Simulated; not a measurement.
# Bi2Cr2O6, a composed functional: a self-consistent calculation at fixed positions

Program: an electronic-structure code (development build), plane waves with its own PAW datasets. The cell is a known structure type with other elements put in, at an estimated volume. It was generated, and needn't be a real material.

## Input

Lengths are in Å, energies in eV and positions fractional. Keys for the starting density, mixing and convergence are left out.

```yaml
crystal:
  lattice:
    - [5.5855831, 0.0, 0.0]
    - [-2.79279155, 4.83726782, 0.0]
    - [-2.79279155, 1.61242294, 4.62888881]
  atoms:
    - { symbol: Bi, position: [0.0, 0.0, 0.0] }
    - { symbol: Bi, position: [0.5, 0.5, 0.5] }
    - { symbol: Cr, position: [0.2208, 0.7792, 0.6624] }
    - { symbol: Cr, position: [0.7208, 0.2792, 0.1624] }
    - { symbol: O, position: [0.3977, 0.0657, 0.8551] }
    - { symbol: O, position: [0.9343, 0.4769, 0.8551] }
    - { symbol: O, position: [0.5231, 0.6023, 0.8551] }
    - { symbol: O, position: [0.4343, 0.1023, 0.3551] }
    - { symbol: O, position: [0.0231, 0.5657, 0.3551] }
    - { symbol: O, position: [0.8977, 0.9769, 0.3551] }
kpoints:
  mp_grid: { grid: [4, 4, 4], shift: [0.0, 0.0, 0.5] }
magnetization:
  spin_polarized: false
scf:
  occupations: { method: gaussian, width: 0.072 }
  lower_state_search: "off"
hamiltonian:
  pseudopotentials: { kind: paw }
  xc:
    exchange: { pbe: { weight: 1.0, kappa: 0.476, mu: 0.2612 } }
    correlation: pbesol
basis:
  ecutwfc: 420
```

## Result

- Free energy: -35104.4748 eV per cell, -3510.4475 eV per atom (its zero depends on the PAW datasets)
- Energy extrapolated to zero smearing: -35104.4556 eV per cell
- Valence electrons: 94
- k-points at the start of the run: 10
- Spin: not polarised

Electrons near each atom are the smooth valence density's integral over a sphere (radii in Å: Bi 1.40, Cr 1.40, O 0.95). The spheres may overlap, only waves up to 11 Å⁻¹ are summed, and the values aren't ionic charges.

| Atom | Electrons |
|---|---|
| Bi 1 | 12.66 |
| Bi 2 | 12.66 |
| Cr 3 | 13.94 |
| Cr 4 | 13.94 |
| O 5 | 5.67 |
| O 6 | 5.67 |
| O 7 | 5.67 |
| O 8 | 5.67 |
| O 9 | 5.67 |
| O 10 | 5.67 |

Long-wave Fourier components of the smooth valence density, as its integral over the cell times exp(-iG·r), in electrons:

| h k l | d, Å | Re | Im |
|---|---|---|---|
| 0 1 1 | 3.969 | -6.26 | -14.4 |
| 1 -1 0 | 3.969 | -6.26 | -14.4 |
| 1 0 -1 | 3.969 | -6.26 | 14.4 |
| 0 1 -1 | 2.821 | 23.7 | -5.83 |
| 1 0 1 | 2.821 | 23.7 | 5.83 |
| 1 -1 -2 | 2.821 | 23.7 | -5.83 |
| 1 1 0 | 2.793 | 22.7 | 0.00 |
| 1 -2 -1 | 2.793 | 22.7 | 0.00 |
| 2 -1 -1 | 2.793 | 22.7 | 0.00 |
| 1 1 1 | 2.391 | 8.70 | -6.68 |
| 1 1 -1 | 2.391 | -8.70 | -6.68 |
| 1 -2 0 | 2.391 | 8.70 | -6.68 |
| 1 -2 -2 | 2.391 | -8.70 | -6.68 |
| 2 -1 0 | 2.391 | -8.70 | 6.68 |

This state isn't known to be the ground state.
